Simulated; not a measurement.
# Ta6Ge6Zr, r2SCAN: a self-consistent calculation at fixed positions

Program: an electronic-structure code (development build), plane waves with its own PAW datasets. The cell is a known structure type with other elements put in, at an estimated volume. It was generated, and needn't be a real material.

## Input

Lengths are in Å, energies in eV and positions fractional. Keys for the starting density, mixing and convergence are left out.

```yaml
crystal:
  lattice:
    - [2.627419, 4.55082, 0.0]
    - [-2.627419, 4.55082, 0.0]
    - [0.0, 0.0, 8.281836]
  atoms:
    - { symbol: Ta, position: [0.5, 0.5, 0.252] }
    - { symbol: Ta, position: [0.5, 0.0, 0.252] }
    - { symbol: Ta, position: [0.0, 0.5, 0.252] }
    - { symbol: Ta, position: [0.0, 0.5, 0.748] }
    - { symbol: Ta, position: [0.5, 0.0, 0.748] }
    - { symbol: Ta, position: [0.5, 0.5, 0.748] }
    - { symbol: Ge, position: [0.3333, 0.3334, 0.5] }
    - { symbol: Ge, position: [0.6666, 0.6667, 0.5] }
    - { symbol: Zr, position: [0.0, 0.0, 0.5] }
    - { symbol: Ge, position: [0.0, 0.0, 0.163] }
    - { symbol: Ge, position: [0.0, 0.0, 0.837] }
    - { symbol: Ge, position: [0.3333, 0.3334, 0.0] }
    - { symbol: Ge, position: [0.6666, 0.6667, 0.0] }
kpoints:
  mp_grid: { grid: [4, 4, 2], shift: [0.0, 0.0, 0.0] }
magnetization:
  spin_polarized: false
scf:
  occupations: { method: fermi_dirac }
  lower_state_search: "off"
hamiltonian:
  pseudopotentials: { kind: paw }
  xc: r2scan
basis:
  ecutwfc: 500
```

## Result

- Free energy: -89678.9758 eV per cell, -6898.3828 eV per atom (its zero depends on the PAW datasets)
- Energy extrapolated to zero smearing: -89678.9073 eV per cell
- Valence electrons: 174
- k-points at the start of the run: 14
- Spin: not polarised

Electrons near each atom are the smooth valence density's integral over a sphere (radii in Å: Ta 1.40, Ge 1.40, Zr 1.40). The spheres may overlap, only waves up to 11 Å⁻¹ are summed, and the values aren't ionic charges.

| Atom | Electrons |
|---|---|
| Ta 1 | 11.91 |
| Ta 2 | 11.91 |
| Ta 3 | 11.91 |
| Ta 4 | 11.91 |
| Ta 5 | 11.91 |
| Ta 6 | 11.91 |
| Ge 7 | 13.76 |
| Ge 8 | 13.76 |
| Zr 9 | 10.01 |
| Ge 10 | 13.33 |
| Ge 11 | 13.33 |
| Ge 12 | 13.57 |
| Ge 13 | 13.57 |

Long-wave Fourier components of the smooth valence density, as its integral over the cell times exp(-iG·r), in electrons:

| h k l | d, Å | Re | Im |
|---|---|---|---|
| 0 0 1 | 8.282 | 2.10 | 0.00 |
| 1 0 0 | 4.551 | -10.5 | -0.01 |
| 0 1 0 | 4.551 | -10.5 | 0.01 |
| 1 1 0 | 4.551 | -10.5 | 0.00 |
| 0 0 2 | 4.141 | -11.1 | 0.00 |
| 1 0 1 | 3.988 | 4.03 | 0.00 |
| 1 0 -1 | 3.988 | 4.03 | 0.00 |
| 0 1 1 | 3.988 | 4.03 | 0.00 |
| 0 1 -1 | 3.988 | 4.03 | 0.00 |
| 1 1 1 | 3.988 | 4.03 | 0.00 |
| 1 1 -1 | 3.988 | 4.03 | 0.00 |
| 1 0 2 | 3.063 | -8.95 | -0.01 |
| 1 0 -2 | 3.063 | -8.95 | -0.01 |
| 0 1 2 | 3.063 | -8.95 | 0.01 |

This state isn't known to be the ground state.
